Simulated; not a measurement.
# Sr2CuO4, r2SCAN: a self-consistent calculation at fixed positions

Program: an electronic-structure code (development build), plane waves with its own PAW datasets. The cell is a known structure type with other elements put in, at an estimated volume. It was generated, and needn't be a real material.

## Input

Lengths are in Å, energies in eV and positions fractional. Keys for the starting density, mixing and convergence are left out.

```yaml
crystal:
  lattice:
    - [0.0, 3.85092706, 0.0]
    - [3.85092706, 0.0, 0.0]
    - [1.92546353, 1.92546353, -6.32986844]
  atoms:
    - { symbol: Sr, position: [0.3525, 0.3525, 0.295] }
    - { symbol: Sr, position: [0.6475, 0.6475, 0.705] }
    - { symbol: Cu, position: [0.0, 0.0, 0.0] }
    - { symbol: O, position: [0.5, 0.0, 0.0] }
    - { symbol: O, position: [0.0, 0.5, 0.0] }
    - { symbol: O, position: [0.1624, 0.1624, 0.6752] }
    - { symbol: O, position: [0.8376, 0.8376, 0.3248] }
kpoints:
  mp_grid: { grid: [5, 5, 3], shift: [0.0, 0.0, 0.0] }
magnetization:
  spin_polarized: true
scf:
  occupations: { method: fermi_dirac }
hamiltonian:
  pseudopotentials: { kind: paw }
  xc: r2scan
basis:
  ecutwfc: 500
```

## Result

- Free energy: -16019.3116 eV per cell, -2288.4731 eV per atom (its zero depends on the PAW datasets)
- Energy extrapolated to zero smearing: -16019.2711 eV per cell
- Valence electrons: 63
- k-points at the start of the run: 24
- Spin: collinear, with every site's spin moment under 0.01 μB

Electrons near each atom are the smooth valence density's integral over a sphere (radii in Å: Sr 1.40, Cu 1.40, O 0.95). The spheres may overlap, only waves up to 11 Å⁻¹ are summed, and the values aren't ionic charges.

| Atom | Electrons |
|---|---|
| Sr 1 | 8.08 |
| Sr 2 | 8.08 |
| Cu 3 | 19.35 |
| O 4 | 5.65 |
| O 5 | 5.65 |
| O 6 | 5.60 |
| O 7 | 5.60 |

Long-wave Fourier components of the smooth valence density, as its integral over the cell times exp(-iG·r), in electrons:

| h k l | d, Å | Re | Im |
|---|---|---|---|
| 0 0 1 | 6.330 | 19.3 | 0.00 |
| 0 1 0 | 3.684 | 13.8 | 0.00 |
| 0 1 1 | 3.684 | 13.8 | 0.00 |
| 1 0 0 | 3.684 | 13.8 | 0.00 |
| 1 0 1 | 3.684 | 13.8 | 0.00 |
| 0 0 2 | 3.165 | 9.91 | 0.00 |
| 0 1 2 | 2.845 | 13.4 | 0.00 |
| 0 1 -1 | 2.845 | 13.4 | 0.00 |
| 1 0 2 | 2.845 | 13.4 | 0.00 |
| 1 0 -1 | 2.845 | 13.4 | 0.00 |
| 1 1 1 | 2.723 | 21.9 | 0.00 |
| 1 -1 0 | 2.723 | 21.9 | 0.00 |
| 1 1 0 | 2.501 | -0.37 | 0.00 |
| 1 1 2 | 2.501 | -0.37 | 0.00 |

This state isn't known to be the ground state.
